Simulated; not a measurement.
# CuF6Eu2Na, PBE: a self-consistent calculation at fixed positions

Program: an electronic-structure code (development build), plane waves with its own PAW datasets. The cell is a known structure type with other elements put in, at an estimated volume. It was generated, and needn't be a real material.

## Input

Lengths are in Å, energies in eV and positions fractional. Keys for the starting density, mixing and convergence are left out.

```yaml
crystal:
  lattice:
    - [0.0, 4.11661826, 4.11661826]
    - [4.11661826, 0.0, 4.11661826]
    - [4.11661826, 4.11661826, 0.0]
  atoms:
    - { symbol: Cu, position: [0.0, 0.0, 0.0] }
    - { symbol: F, position: [0.7707, 0.2293, 0.2293] }
    - { symbol: F, position: [0.2293, 0.7707, 0.2293] }
    - { symbol: F, position: [0.2293, 0.7707, 0.7707] }
    - { symbol: F, position: [0.7707, 0.2293, 0.7707] }
    - { symbol: F, position: [0.2293, 0.2293, 0.7707] }
    - { symbol: F, position: [0.7707, 0.7707, 0.2293] }
    - { symbol: Eu, position: [0.25, 0.25, 0.25] }
    - { symbol: Eu, position: [0.75, 0.75, 0.75] }
    - { symbol: Na, position: [0.5, 0.5, 0.5] }
kpoints:
  mp_grid: { grid: [4, 4, 4], shift: [0.0, 0.0, 0.0] }
magnetization:
  spin_polarized: true
scf:
  occupations: { method: methfessel_paxton, width: 0.01 }
hamiltonian:
  pseudopotentials: { kind: paw }
  xc: pbe
basis:
  ecutwfc: 420
```

## Result

- Free energy: -30502.8313 eV per cell, -3050.2831 eV per atom (its zero depends on the PAW datasets)
- Energy extrapolated to zero smearing: -30502.8312 eV per cell
- Valence electrons: 104
- k-points at the start of the run: 8
- Spin: collinear
- Total spin moment of the cell: about 14.0 μB

Electrons near each atom are the smooth valence density's integral over a sphere (radii in Å: Cu 1.40, F 0.96, Eu 1.40, Na 1.40). The spheres may overlap, only waves up to 11 Å⁻¹ are summed, and the values aren't ionic charges. The spin moments are the program's own, from other spheres that don't overlap.

| Atom | Electrons | Spin moment, μB |
|---|---|---|
| Cu 1 | 20.11 | -0.29 |
| F 2 | 6.73 | -0.01 |
| F 3 | 6.73 | -0.01 |
| F 4 | 6.73 | -0.01 |
| F 5 | 6.73 | -0.01 |
| F 6 | 6.73 | -0.01 |
| F 7 | 6.73 | -0.01 |
| Eu 8 | 14.70 | 6.92 |
| Eu 9 | 14.70 | 6.92 |
| Na 10 | 8.64 | 0.00 |

Long-wave Fourier components of the smooth valence density, as its integral over the cell times exp(-iG·r), in electrons:

| h k l | d, Å | Re | Im |
|---|---|---|---|
| 0 0 1 | 4.753 | 14.1 | 0.00 |
| 0 1 0 | 4.753 | 14.1 | 0.00 |
| 1 0 0 | 4.753 | 14.1 | 0.00 |
| 1 1 1 | 4.753 | 14.1 | 0.00 |
| 0 1 1 | 4.117 | 12.4 | 0.00 |
| 1 0 1 | 4.117 | 12.4 | 0.00 |
| 1 1 0 | 4.117 | 12.4 | 0.00 |
| 0 1 -1 | 2.911 | 30.0 | 0.00 |
| 1 0 -1 | 2.911 | 30.0 | 0.00 |
| 1 1 2 | 2.911 | 30.0 | 0.00 |
| 1 2 1 | 2.911 | 30.0 | 0.00 |
| 1 -1 0 | 2.911 | 30.0 | 0.00 |
| 2 1 1 | 2.911 | 30.0 | 0.00 |
| 0 1 2 | 2.482 | 6.01 | 0.00 |

This state isn't known to be the ground state.
